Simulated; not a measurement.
# Hf10Si6, a composed functional: a self-consistent calculation at fixed positions

Program: an electronic-structure code (development build), plane waves with its own PAW datasets. The cell is a known structure type with other elements put in, then strained and with its atoms displaced. It was generated, and needn't be a real material.

## Input

Lengths are in Å, energies in eV and positions fractional. Keys for the starting density, mixing and convergence are left out.

```yaml
crystal:
  lattice:
    - [3.886216, 6.70041, 0.004027]
    - [-3.888466, 6.701709, -0.024182]
    - [0.020114, -0.008297, 5.574703]
  atoms:
    - { symbol: Hf, position: [0.341724, 0.342905, 0.010528] }
    - { symbol: Hf, position: [0.685246, 0.652364, 0.514582] }
    - { symbol: Hf, position: [0.647059, 0.667142, 0.016588] }
    - { symbol: Hf, position: [0.3415, 0.319798, 0.494979] }
    - { symbol: Si, position: [0.59838, 0.39486, 0.23817] }
    - { symbol: Si, position: [0.616078, 0.984423, 0.731005] }
    - { symbol: Si, position: [0.011891, 0.614857, 0.272831] }
    - { symbol: Si, position: [0.396699, 0.60691, 0.745761] }
    - { symbol: Si, position: [0.391015, 0.992347, 0.25666] }
    - { symbol: Si, position: [0.0078, 0.394594, 0.733949] }
    - { symbol: Hf, position: [0.251538, 0.752649, 0.26323] }
    - { symbol: Hf, position: [0.235482, 0.003346, 0.75891] }
    - { symbol: Hf, position: [0.988812, 0.252784, 0.272505] }
    - { symbol: Hf, position: [0.745133, 0.258686, 0.740566] }
    - { symbol: Hf, position: [0.748939, 0.994978, 0.2793] }
    - { symbol: Hf, position: [0.999706, 0.749145, 0.73341] }
kpoints:
  mp_grid: { grid: [3, 3, 3], shift: [0.5, 0.0, 0.0] }
magnetization:
  spin_polarized: false
scf:
  occupations: { method: fermi_dirac }
  lower_state_search: "off"
hamiltonian:
  pseudopotentials: { kind: paw }
  xc: { exchange: pbe, correlation: pbe }
basis:
  ecutwfc: 420
```

## Result

- Free energy: -161038.8167 eV per cell, -10064.9260 eV per atom (its zero depends on the PAW datasets)
- Energy extrapolated to zero smearing: -161038.6714 eV per cell
- Valence electrons: 284
- k-points at the start of the run: 14
- Spin: not polarised

Electrons near each atom are the smooth valence density's integral over a sphere (radii in Å: Hf 1.40, Si 1.40). The spheres may overlap, only waves up to 11 Å⁻¹ are summed, and the values aren't ionic charges.

| Atom | Electrons |
|---|---|
| Hf 1 | 24.26 |
| Hf 2 | 24.37 |
| Hf 3 | 24.27 |
| Hf 4 | 24.34 |
| Si 5 | 3.80 |
| Si 6 | 3.68 |
| Si 7 | 3.72 |
| Si 8 | 3.73 |
| Si 9 | 3.69 |
| Si 10 | 3.72 |
| Hf 11 | 24.09 |
| Hf 12 | 23.96 |
| Hf 13 | 23.98 |
| Hf 14 | 24.02 |
| Hf 15 | 24.04 |
| Hf 16 | 24.05 |

Long-wave Fourier components of the smooth valence density, as its integral over the cell times exp(-iG·r), in electrons:

| h k l | d, Å | Re | Im |
|---|---|---|---|
| 0 1 0 | 6.726 | -6.25 | -0.36 |
| 1 0 0 | 6.724 | -4.75 | 2.36 |
| 1 1 0 | 6.701 | 2.09 | -1.01 |
| 0 0 1 | 5.575 | -12.9 | -2.03 |
| 0 1 -1 | 4.309 | -3.39 | 2.43 |
| 1 0 1 | 4.302 | -10.7 | -3.61 |
| 1 1 -1 | 4.292 | 1.90 | -5.74 |
| 1 0 -1 | 4.282 | -8.62 | -10.8 |
| 1 1 1 | 4.279 | 4.94 | -2.97 |
| 0 1 1 | 4.276 | -3.75 | 2.42 |
| 1 -1 0 | 3.887 | 35.8 | -5.62 |
| 1 2 0 | 3.874 | 33.3 | 1.15 |
| 2 1 0 | 3.873 | 35.6 | -5.29 |
| 0 2 0 | 3.363 | -68.3 | 1.75 |

This state isn't known to be the ground state.
